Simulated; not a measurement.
# Al2HgS4, PBE: a self-consistent calculation at fixed positions

Program: an electronic-structure code (development build), plane waves with its own PAW datasets. The cell is a crystal's, with a point defect. It was generated, and needn't be a real material.

## Input

Lengths are in Å, energies in eV and positions fractional. Keys for the starting density, mixing and convergence are left out.

```yaml
crystal:
  lattice:
    - [-0.065788, 5.591124, -0.056347]
    - [5.54488, -0.065788, 0.039848]
    - [2.702297, 2.815339, -5.181695]
  atoms:
    - { symbol: Al, position: [0.509581, 0.502725, 0.000303] }
    - { symbol: Hg, position: [0.009871, 0.997974, 0.003697] }
    - { symbol: S, position: [0.759967, 0.246583, 0.494825] }
    - { symbol: S, position: [0.386708, 0.406694, 0.737517] }
    - { symbol: S, position: [0.581597, 0.115199, 0.275148] }
    - { symbol: S, position: [0.863962, 0.849433, 0.732125] }
    - { symbol: Al, position: [0.145633, 0.593695, 0.275979] }
kpoints:
  mp_grid: { grid: [4, 4, 4], shift: [0.0, 0.5, 0.0] }
magnetization:
  spin_polarized: false
scf:
  occupations: { method: fermi_dirac }
  lower_state_search: "off"
hamiltonian:
  pseudopotentials: { kind: paw }
  xc: pbe
basis:
  ecutwfc: 420
```

## Result

- Free energy: -18495.2511 eV per cell, -2642.1787 eV per atom (its zero depends on the PAW datasets)
- Energy extrapolated to zero smearing: -18495.1740 eV per cell
- Valence electrons: 50
- k-points at the start of the run: 32
- Spin: not polarised

Electrons near each atom are the smooth valence density's integral over a sphere (radii in Å: Al 1.40, Hg 1.40, S 1.32). The spheres may overlap, only waves up to 11 Å⁻¹ are summed, and the values aren't ionic charges.

| Atom | Electrons |
|---|---|
| Al 1 | 2.51 |
| Hg 2 | 18.67 |
| S 3 | 5.25 |
| S 4 | 5.29 |
| S 5 | 5.26 |
| S 6 | 5.32 |
| Al 7 | 2.14 |

Long-wave Fourier components of the smooth valence density, as its integral over the cell times exp(-iG·r), in electrons:

| h k l | d, Å | Re | Im |
|---|---|---|---|
| 0 0 1 | 5.172 | 12.2 | 2.31 |
| 1 0 1 | 4.959 | 15.6 | -3.56 |
| 0 1 0 | 4.915 | 15.9 | -4.88 |
| 1 0 0 | 4.877 | 11.8 | 4.64 |
| 0 1 1 | 4.858 | 11.1 | 1.20 |
| 1 -1 0 | 3.983 | 15.2 | -1.19 |
| 1 1 1 | 3.890 | 9.93 | -0.99 |
| 1 -1 1 | 3.193 | 15.9 | 7.58 |
| 1 -1 -1 | 3.119 | 16.5 | -9.45 |
| 1 1 2 | 3.115 | 17.0 | -10.1 |
| 1 1 0 | 3.103 | 15.2 | 7.66 |
| 1 0 2 | 2.961 | 13.7 | -0.66 |
| 0 1 -1 | 2.946 | 13.7 | 5.07 |
| 0 1 2 | 2.910 | 12.0 | -1.46 |

This state isn't known to be the ground state.
